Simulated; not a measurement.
# Co2Al2O8, a composed functional: a self-consistent calculation at fixed positions

Program: an electronic-structure code (development build), plane waves with its own PAW datasets. The cell is a known structure type with other elements put in, then strained and with its atoms displaced. It was generated, and needn't be a real material.

## Input

Lengths are in Å, energies in eV and positions fractional. Keys for the starting density, mixing and convergence are left out.

```yaml
crystal:
  lattice:
    - [2.714566, 3.981812, 0.162116]
    - [2.80781, -4.045253, -0.072444]
    - [-0.097374, -0.173297, -6.117532]
  atoms:
    - { symbol: Co, position: [0.0166, 8.7e-05, 0.01009] }
    - { symbol: Co, position: [0.990164, 0.999557, 0.497082] }
    - { symbol: Al, position: [0.35496, 0.651312, 0.743916] }
    - { symbol: Al, position: [0.639076, 0.362454, 0.241639] }
    - { symbol: O, position: [0.229096, 0.751523, 0.968143] }
    - { symbol: O, position: [0.76485, 0.263012, 0.468449] }
    - { symbol: O, position: [0.759079, 0.258776, 0.025817] }
    - { symbol: O, position: [0.2434, 0.769483, 0.538565] }
    - { symbol: O, position: [0.200538, 0.268976, 0.759108] }
    - { symbol: O, position: [0.788626, 0.744207, 0.251676] }
    - { symbol: O, position: [0.269796, 0.231006, 0.252775] }
    - { symbol: O, position: [0.752911, 0.795166, 0.755254] }
kpoints:
  mp_grid: { grid: [4, 4, 3], shift: [0.0, 0.0, 0.5] }
magnetization:
  spin_polarized: false
scf:
  occupations: { method: methfessel_paxton, width: 0.2217 }
  lower_state_search: "off"
hamiltonian:
  pseudopotentials: { kind: paw }
  xc: { exchange: rpw86, correlation: pbe }
basis:
  ecutwfc: 420
```

## Result

- Free energy: -15980.8964 eV per cell, -1331.7414 eV per atom (its zero depends on the PAW datasets)
- Energy extrapolated to zero smearing: -15980.8902 eV per cell
- Valence electrons: 88
- k-points at the start of the run: 26
- Spin: not polarised

Electrons near each atom are the smooth valence density's integral over a sphere (radii in Å: Co 1.39, Al 1.40, O 0.95). The spheres may overlap, only waves up to 11 Å⁻¹ are summed, and the values aren't ionic charges.

| Atom | Electrons |
|---|---|
| Co 1 | 17.00 |
| Co 2 | 16.89 |
| Al 3 | 5.54 |
| Al 4 | 5.72 |
| O 5 | 5.60 |
| O 6 | 5.63 |
| O 7 | 5.60 |
| O 8 | 5.72 |
| O 9 | 5.62 |
| O 10 | 5.65 |
| O 11 | 5.69 |
| O 12 | 5.63 |

Long-wave Fourier components of the smooth valence density, as its integral over the cell times exp(-iG·r), in electrons:

| h k l | d, Å | Re | Im |
|---|---|---|---|
| 0 0 1 | 6.107 | 0.40 | -0.81 |
| 0 1 0 | 4.599 | 28.5 | -0.10 |
| 1 0 0 | 4.495 | 31.1 | -0.48 |
| 1 -1 0 | 4.008 | 25.9 | -1.34 |
| 1 0 -1 | 3.728 | -4.56 | -2.18 |
| 0 1 1 | 3.684 | -5.51 | -0.59 |
| 0 1 -1 | 3.664 | 4.59 | 0.15 |
| 1 0 1 | 3.521 | 4.86 | -2.11 |
| 1 -1 -1 | 3.444 | 6.94 | -0.12 |
| 1 -1 1 | 3.265 | -6.26 | -3.67 |
| 0 0 2 | 3.054 | 22.1 | -0.21 |
| 1 1 0 | 2.760 | 24.4 | -0.17 |
| 1 0 -2 | 2.599 | 23.0 | 0.32 |
| 0 1 2 | 2.551 | 22.7 | -1.35 |

This state isn't known to be the ground state.
